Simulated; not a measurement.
# IrCo3P4, PBE: a self-consistent calculation at fixed positions

Program: an electronic-structure code (development build), plane waves with its own PAW datasets. The cell is a crystal's, with a point defect. It was generated, and needn't be a real material.

## Input

Lengths are in Å, energies in eV and positions fractional. Keys for the starting density, mixing and convergence are left out.

```yaml
crystal:
  lattice:
    - [5.768818, -0.003661, -0.007886]
    - [-0.003319, 5.229056, -0.008858]
    - [-0.004621, -0.005726, 3.374849]
  atoms:
    - { symbol: Ir, position: [0.194343, 0.999028, 0.241987] }
    - { symbol: Co, position: [0.803755, 0.995739, 0.742824] }
    - { symbol: Co, position: [0.695495, 0.494753, 0.752081] }
    - { symbol: Co, position: [0.298185, 0.503453, 0.255849] }
    - { symbol: P, position: [0.570178, 0.189138, 0.260212] }
    - { symbol: P, position: [0.423506, 0.814755, 0.760094] }
    - { symbol: P, position: [0.06923, 0.314699, 0.760809] }
    - { symbol: P, position: [0.929818, 0.690047, 0.254682] }
kpoints:
  mp_grid: { grid: [3, 4, 5], shift: [0.5, 0.0, 0.5] }
magnetization:
  spin_polarized: false
scf:
  occupations: { method: fermi_dirac, width: 0.0356 }
  lower_state_search: "off"
hamiltonian:
  pseudopotentials: { kind: paw }
  xc: pbe
total_charge: -2
basis:
  ecutwfc: 420
```

## Result

- Free energy: -30307.0103 eV per cell, -3788.3763 eV per atom (its zero depends on the PAW datasets)
- Energy extrapolated to zero smearing: -30306.9970 eV per cell
- Valence electrons: 90
- k-points at the start of the run: 31
- Spin: not polarised

Electrons near each atom are the smooth valence density's integral over a sphere (radii in Å: Ir 1.40, Co 1.39, P 1.39). The spheres may overlap, only waves up to 11 Å⁻¹ are summed, and the values aren't ionic charges.

| Atom | Electrons |
|---|---|
| Ir 1 | 16.83 |
| Co 2 | 17.37 |
| Co 3 | 17.30 |
| Co 4 | 17.41 |
| P 5 | 5.12 |
| P 6 | 5.28 |
| P 7 | 5.22 |
| P 8 | 5.27 |

Long-wave Fourier components of the smooth valence density, as its integral over the cell times exp(-iG·r), in electrons:

| h k l | d, Å | Re | Im |
|---|---|---|---|
| 1 0 0 | 5.769 | 0.35 | 0.73 |
| 0 1 0 | 5.229 | -1.20 | 0.32 |
| 1 -1 0 | 3.877 | 13.5 | 1.69 |
| 1 1 0 | 3.872 | 14.6 | 2.31 |
| 0 0 1 | 3.375 | -0.28 | 2.33 |
| 1 0 -1 | 2.917 | 41.8 | -0.94 |
| 1 0 1 | 2.909 | -41.5 | -0.21 |
| 2 0 0 | 2.884 | -32.9 | 0.86 |
| 0 1 -1 | 2.840 | -0.23 | -2.83 |
| 0 1 1 | 2.831 | 0.61 | 2.87 |
| 0 2 0 | 2.615 | 40.3 | 1.12 |
| 1 1 -1 | 2.550 | -6.86 | -2.84 |
| 1 -1 1 | 2.546 | -0.44 | 0.29 |
| 1 -1 -1 | 2.545 | 0.20 | -2.77 |

This state isn't known to be the ground state.
